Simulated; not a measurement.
# Mg2, a composed functional: a self-consistent calculation at fixed positions

Program: an electronic-structure code (development build), plane waves with its own PAW datasets. The system is an isolated atom, molecule or cluster in a periodic box.

## Input

Lengths are in Å, energies in eV and positions fractional. Keys for the starting density, mixing and convergence are left out.

```yaml
crystal:
  lattice:
    - [11.929873, 0.0, 0.0]
    - [0.0, 11.929873, 0.0]
    - [0.0, 0.0, 11.929873]
  atoms:
    - { symbol: Mg, position: [0.5, 0.5, 0.396892544], spin: 2.0 }
    - { symbol: Mg, position: [0.5, 0.5, 0.603107456] }
kpoints:
  mp_grid: { grid: [1, 1, 1], shift: [0, 0, 0] }
magnetization:
  spin_polarized: true
scf:
  occupations: { method: fermi_dirac, width: 0.0135 }
hamiltonian:
  pseudopotentials: { kind: paw }
  xc:
    exchange: pbe
    correlation: pbe
    exx: [{ coeff: 0.332, omega: 0.559 }, { coeff: 0.032 }]
basis:
  ecutwfc: 420
```

## Result

- Free energy: -3844.3783 eV per cell, -1922.1892 eV per atom (its zero depends on the PAW datasets)
- Valence electrons: 20
- k-points at the start of the run: 1
- Spin: collinear, with every site's spin moment under 0.01 μB

Electrons near each atom are the smooth valence density's integral over a sphere (radii in Å: Mg 1.40). The spheres may overlap, only waves up to 11 Å⁻¹ are summed, and the values aren't ionic charges.

| Atom | Electrons |
|---|---|
| Mg 1 | 8.84 |
| Mg 2 | 8.84 |

Long-wave Fourier components of the smooth valence density, as its integral over the cell times exp(-iG·r), in electrons:

| h k l | d, Å | Re | Im |
|---|---|---|---|
| 0 0 1 | 11.930 | -15.2 | 0.00 |
| 0 1 0 | 11.930 | -19.3 | 0.00 |
| 1 0 0 | 11.930 | -19.3 | 0.00 |
| 0 1 1 | 8.436 | 14.8 | 0.00 |
| 0 1 -1 | 8.436 | 14.8 | 0.00 |
| 1 0 1 | 8.436 | 14.8 | 0.00 |
| 1 0 -1 | 8.436 | 14.8 | 0.00 |
| 1 1 0 | 8.436 | 18.8 | 0.00 |
| 1 -1 0 | 8.436 | 18.8 | 0.00 |
| 1 1 1 | 6.888 | -14.4 | 0.00 |
| 1 1 -1 | 6.888 | -14.4 | 0.00 |
| 1 -1 1 | 6.888 | -14.4 | 0.00 |
| 1 -1 -1 | 6.888 | -14.4 | 0.00 |
| 0 0 2 | 5.965 | 4.57 | 0.00 |

This state isn't known to be the ground state.
